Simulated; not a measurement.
# AgLi2Pb, PBE: a self-consistent calculation at fixed positions

Program: an electronic-structure code (development build), plane waves with its own PAW datasets. The cell is strained, with displaced atoms. It was generated, and needn't be a real material.

## Input

Lengths are in Å, energies in eV and positions fractional. Keys for the starting density, mixing and convergence are left out.

```yaml
crystal:
  lattice:
    - [0.0095, 3.370064, 3.368791]
    - [3.386617, -0.012791, 3.391082]
    - [3.376609, 3.382346, -0.002783]
  atoms:
    - { symbol: Ag, position: [0.749511, 0.770056, 0.77536] }
    - { symbol: Li, position: [0.297129, 0.260173, 0.234612] }
    - { symbol: Pb, position: [0.962919, 0.046966, 0.977515] }
    - { symbol: Li, position: [0.503574, 0.481854, 0.512743] }
kpoints:
  mp_grid: { grid: [5, 5, 5], shift: [0.0, 0.0, 0.0] }
magnetization:
  spin_polarized: false
scf:
  occupations: { method: tetrahedron }
  lower_state_search: "off"
hamiltonian:
  pseudopotentials: { kind: paw }
  xc: pbe
basis:
  ecutwfc: 420
```

## Result

- Free energy: -19907.1932 eV per cell, -4976.7983 eV per atom (its zero depends on the PAW datasets)
- Valence electrons: 39
- k-points at the start of the run: 63
- Spin: not polarised

Electrons near each atom are the smooth valence density's integral over a sphere (radii in Å: Ag 1.40, Li 1.40, Pb 1.40). The spheres may overlap, only waves up to 11 Å⁻¹ are summed, and the values aren't ionic charges.

| Atom | Electrons |
|---|---|
| Ag 1 | 18.08 |
| Li 2 | 2.68 |
| Pb 3 | 12.14 |
| Li 4 | 2.59 |

Long-wave Fourier components of the smooth valence density, as the integral over the cell of the density times exp(-iG·r), in electrons:

| h k l | d, Å | Re | Im |
|---|---|---|---|
| 0 1 0 | 3.921 | 8.69 | 9.57 |
| 0 0 1 | 3.905 | 9.80 | 14.0 |
| 1 1 1 | 3.901 | 3.73 | -11.4 |
| 1 0 0 | 3.886 | 6.37 | 14.9 |
| 1 0 1 | 3.382 | -5.64 | 5.39 |
| 1 1 0 | 3.381 | -5.06 | 2.04 |
| 0 1 1 | 3.377 | -4.81 | 2.56 |
| 0 1 -1 | 2.400 | 18.7 | -1.99 |
| 1 2 1 | 2.396 | 18.1 | -5.63 |
| 1 -1 0 | 2.390 | 18.2 | 3.55 |
| 1 1 2 | 2.390 | 18.0 | -3.57 |
| 2 1 1 | 2.382 | 18.1 | -2.00 |
| 1 0 -1 | 2.382 | 18.8 | 1.66 |
| 1 2 0 | 2.046 | 1.15 | -8.79 |

This state isn't known to be the ground state.
